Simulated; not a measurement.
# Co2O4, r2SCAN +U with spin-orbit coupling: a self-consistent calculation at fixed positions

Program: an electronic-structure code (development build), plane waves with its own PAW datasets. The cell is a known structure type with other elements put in, at an estimated volume. It was generated, and needn't be a real material.

## Input

Lengths are in Å, energies in eV and positions fractional. Keys for the starting density, mixing and convergence are left out.

```yaml
crystal:
  lattice:
    - [4.54768753, 0.0, 0.0]
    - [0.0, 4.54768753, 0.0]
    - [0.0, 0.0, 2.98943002]
  atoms:
    - { symbol: Co, position: [0.0, 0.0, 0.0] }
    - { symbol: Co, position: [0.5, 0.5, 0.5] }
    - { symbol: O, position: [0.304, 0.304, 0.0] }
    - { symbol: O, position: [0.696, 0.696, 0.0] }
    - { symbol: O, position: [0.804, 0.196, 0.5] }
    - { symbol: O, position: [0.196, 0.804, 0.5] }
kpoints:
  mp_grid: { grid: [4, 4, 6], shift: [0.5, 0.5, 0.0] }
magnetization:
  noncollinear: true
  spin_orbit: true
scf:
  occupations: { method: fermi_dirac }
hamiltonian:
  pseudopotentials: { kind: paw_fr }
  xc: r2scan
  hubbard:
    projectors: all-electron-ortho-atomic
    sites: [{ species: Co, l: d, u_eff: 3.86 }]
basis:
  ecutwfc: 500
```

## Result

- Free energy: -12524.2530 eV per cell, -2087.3755 eV per atom (its zero depends on the PAW datasets)
- Energy extrapolated to zero smearing: -12524.1294 eV per cell
- Valence electrons: 58
- k-points at the start of the run: 12
- Spin: spinor wavefunctions, with every site's spin moment under 0.01 μB

Electrons near each atom are the smooth valence density's integral over a sphere (radii in Å: Co 1.39, O 0.95). The spheres may overlap, only waves up to 11 Å⁻¹ are summed, and the values aren't ionic charges.

| Atom | Electrons |
|---|---|
| Co 1 | 17.29 |
| Co 2 | 17.29 |
| O 3 | 5.56 |
| O 4 | 5.56 |
| O 5 | 5.56 |
| O 6 | 5.56 |

Eigenvalues of the Hubbard occupation matrices (spin and orbital together):

- Co 1 3d: 0.34 0.34 0.35 0.35 0.95 0.95 0.95 0.95 0.99 0.99
- Co 2 3d: 0.34 0.34 0.35 0.35 0.95 0.95 0.95 0.95 0.99 0.99

Long-wave Fourier components of the smooth valence density, as the integral over the cell of the density times exp(-iG·r), in electrons:

| h k l | d, Å | Re | Im |
|---|---|---|---|
| 1 1 0 | 3.216 | 27.5 | 0.00 |
| 1 -1 0 | 3.216 | 27.5 | 0.00 |
| 0 1 1 | 2.498 | 17.3 | 0.00 |
| 0 1 -1 | 2.498 | 17.3 | 0.00 |
| 1 0 1 | 2.498 | 17.3 | 0.00 |
| 1 0 -1 | 2.498 | 17.3 | 0.00 |
| 0 2 0 | 2.274 | 10.2 | 0.00 |
| 2 0 0 | 2.274 | 10.2 | 0.00 |
| 1 1 1 | 2.189 | -11.8 | 0.00 |
| 1 1 -1 | 2.189 | -11.8 | 0.00 |
| 1 -1 1 | 2.189 | 11.8 | 0.00 |
| 1 -1 -1 | 2.189 | 11.8 | 0.00 |
| 1 2 0 | 2.034 | 7.23 | 0.00 |
| 1 -2 0 | 2.034 | -7.23 | 0.00 |

A later search on this cell and these settings reached a state 173 meV per atom lower, so the state above isn't the ground state.
